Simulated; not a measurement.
# FeSe, r2SCAN: a self-consistent calculation at fixed positions

Program: an electronic-structure code (development build), plane waves with its own PAW datasets. The cell is a known structure type with other elements put in, at an estimated volume. It was generated, and needn't be a real material.

## Input

Lengths are in Å, energies in eV and positions fractional. Keys for the starting density, mixing and convergence are left out.

```yaml
crystal:
  lattice:
    - [0.0, 2.65833275, 2.65833275]
    - [2.65833275, 0.0, 2.65833275]
    - [2.65833275, 2.65833275, 0.0]
  atoms:
    - { symbol: Fe, position: [0.0, 0.0, 0.0], spin: 4.0 }
    - { symbol: Se, position: [0.5, 0.5, 0.5] }
kpoints:
  mp_grid: { grid: [6, 6, 6], shift: [0.0, 0.0, 0.0] }
magnetization:
  spin_polarized: true
scf:
  occupations: { method: fermi_dirac }
hamiltonian:
  pseudopotentials: { kind: paw }
  xc: r2scan
basis:
  ecutwfc: 500
```

## Result

- Free energy: -9964.2573 eV per cell, -4982.1287 eV per atom (its zero depends on the PAW datasets)
- Energy extrapolated to zero smearing: -9964.2351 eV per cell
- Valence electrons: 32
- k-points at the start of the run: 112 (the crystal's symmetry wasn't imposed)
- Spin: collinear
- Total spin moment of the cell: about 3.8 μB

Electrons near each atom are the smooth valence density's integral over a sphere (radii in Å: Fe 1.40, Se 1.40). The spheres may overlap, only waves up to 11 Å⁻¹ are summed, and the values aren't ionic charges. The spin moments are the program's own, from other spheres that don't overlap.

| Atom | Electrons | Spin moment, μB |
|---|---|---|
| Fe 1 | 15.08 | 3.47 |
| Se 2 | 15.23 | 0.15 |

Long-wave Fourier components of the smooth valence density, as the integral over the cell of the density times exp(-iG·r), in electrons:

| h k l | d, Å | Re | Im |
|---|---|---|---|
| 0 0 1 | 3.070 | 0.40 | 0.00 |
| 0 1 0 | 3.070 | 0.34 | 0.00 |
| 1 0 0 | 3.070 | 0.34 | 0.00 |
| 1 1 1 | 3.070 | 0.40 | 0.00 |
| 0 1 1 | 2.658 | 20.6 | 0.00 |
| 1 0 1 | 2.658 | 20.6 | 0.00 |
| 1 1 0 | 2.658 | 20.5 | 0.00 |
| 0 1 -1 | 1.880 | 15.2 | 0.00 |
| 1 0 -1 | 1.880 | 15.2 | 0.00 |
| 1 1 2 | 1.880 | 15.4 | 0.00 |
| 1 -1 0 | 1.880 | 15.1 | 0.00 |
| 1 2 1 | 1.880 | 15.2 | 0.00 |
| 2 1 1 | 1.880 | 15.2 | 0.00 |
| 0 1 2 | 1.603 | 0.67 | 0.00 |

This state isn't known to be the ground state.
